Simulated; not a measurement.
# Pd6Eu9, a composed functional: a self-consistent calculation at fixed positions

Program: an electronic-structure code (development build), plane waves with its own PAW datasets. The cell matches entry 1524589 of the Crystallography Open Database, at 1.033 times its volume per atom.

## Input

Lengths are in Å, energies in eV and positions fractional. Keys for the starting density, mixing and convergence are left out.

```yaml
crystal:
  lattice:
    - [4.65168283, 2.68565444, 5.85722881]
    - [-4.65168283, 2.68565444, 5.85722881]
    - [0.0, -5.37129877, 5.85722881]
  atoms:
    - { symbol: Pd, position: [0.643, 0.46, 0.086] }
    - { symbol: Pd, position: [0.086, 0.643, 0.46] }
    - { symbol: Pd, position: [0.46, 0.086, 0.643] }
    - { symbol: Pd, position: [0.357, 0.54, 0.914] }
    - { symbol: Pd, position: [0.914, 0.357, 0.54] }
    - { symbol: Pd, position: [0.54, 0.914, 0.357] }
    - { symbol: Eu, position: [0.5, 0.5, 0.5] }
    - { symbol: Eu, position: [0.292, 0.292, 0.292] }
    - { symbol: Eu, position: [0.708, 0.708, 0.708] }
    - { symbol: Eu, position: [0.329, 0.839, 0.111] }
    - { symbol: Eu, position: [0.111, 0.329, 0.839] }
    - { symbol: Eu, position: [0.839, 0.111, 0.329] }
    - { symbol: Eu, position: [0.671, 0.161, 0.889] }
    - { symbol: Eu, position: [0.889, 0.671, 0.161] }
    - { symbol: Eu, position: [0.161, 0.889, 0.671] }
kpoints:
  mp_grid: { grid: [3, 3, 3], shift: [0.0, 0.0, 0.0] }
magnetization:
  spin_polarized: false
scf:
  occupations: { method: fermi_dirac }
hamiltonian:
  pseudopotentials: { kind: paw }
  xc: { exchange: r2scan, correlation: pbe }
basis:
  ecutwfc: 500
```

## Result

- Free energy: -120864.6926 eV per cell, -8057.6462 eV per atom (its zero depends on the PAW datasets)
- Energy extrapolated to zero smearing: -120864.0927 eV per cell
- Valence electrons: 261
- k-points at the start of the run: 14 (the crystal's symmetry wasn't imposed)
- Spin: not polarised

Electrons near each atom are the smooth valence density's integral over a sphere (radii in Å: Pd 1.40, Eu 1.40). The spheres may overlap, only waves up to 11 Å⁻¹ are summed, and the values aren't ionic charges.

| Atom | Electrons |
|---|---|
| Pd 1 | 17.28 |
| Pd 2 | 17.28 |
| Pd 3 | 17.28 |
| Pd 4 | 17.28 |
| Pd 5 | 17.28 |
| Pd 6 | 17.28 |
| Eu 7 | 14.67 |
| Eu 8 | 14.67 |
| Eu 9 | 14.67 |
| Eu 10 | 14.62 |
| Eu 11 | 14.62 |
| Eu 12 | 14.62 |
| Eu 13 | 14.62 |
| Eu 14 | 14.62 |
| Eu 15 | 14.62 |

Long-wave Fourier components of the smooth valence density, as its integral over the cell times exp(-iG·r), in electrons:

| h k l | d, Å | Re | Im |
|---|---|---|---|
| 0 1 0 | 7.324 | -22.7 | 0.00 |
| 1 0 0 | 7.324 | -22.7 | 0.00 |
| 0 0 1 | 7.324 | -22.7 | 0.00 |
| 1 1 0 | 5.938 | -5.06 | 0.00 |
| 0 1 1 | 5.938 | -5.06 | 0.00 |
| 1 0 1 | 5.938 | -5.06 | 0.00 |
| 1 1 1 | 5.857 | 26.5 | 0.00 |
| 0 1 -1 | 4.652 | -22.3 | 0.00 |
| 1 0 -1 | 4.652 | -22.3 | 0.00 |
| 1 -1 0 | 4.652 | -22.3 | 0.00 |
| 1 1 -1 | 3.927 | 15.6 | 0.00 |
| 1 -1 1 | 3.927 | 15.6 | 0.00 |
| 1 -1 -1 | 3.927 | 15.6 | 0.00 |
| 1 2 1 | 3.857 | -2.87 | 0.00 |

This state isn't known to be the ground state.
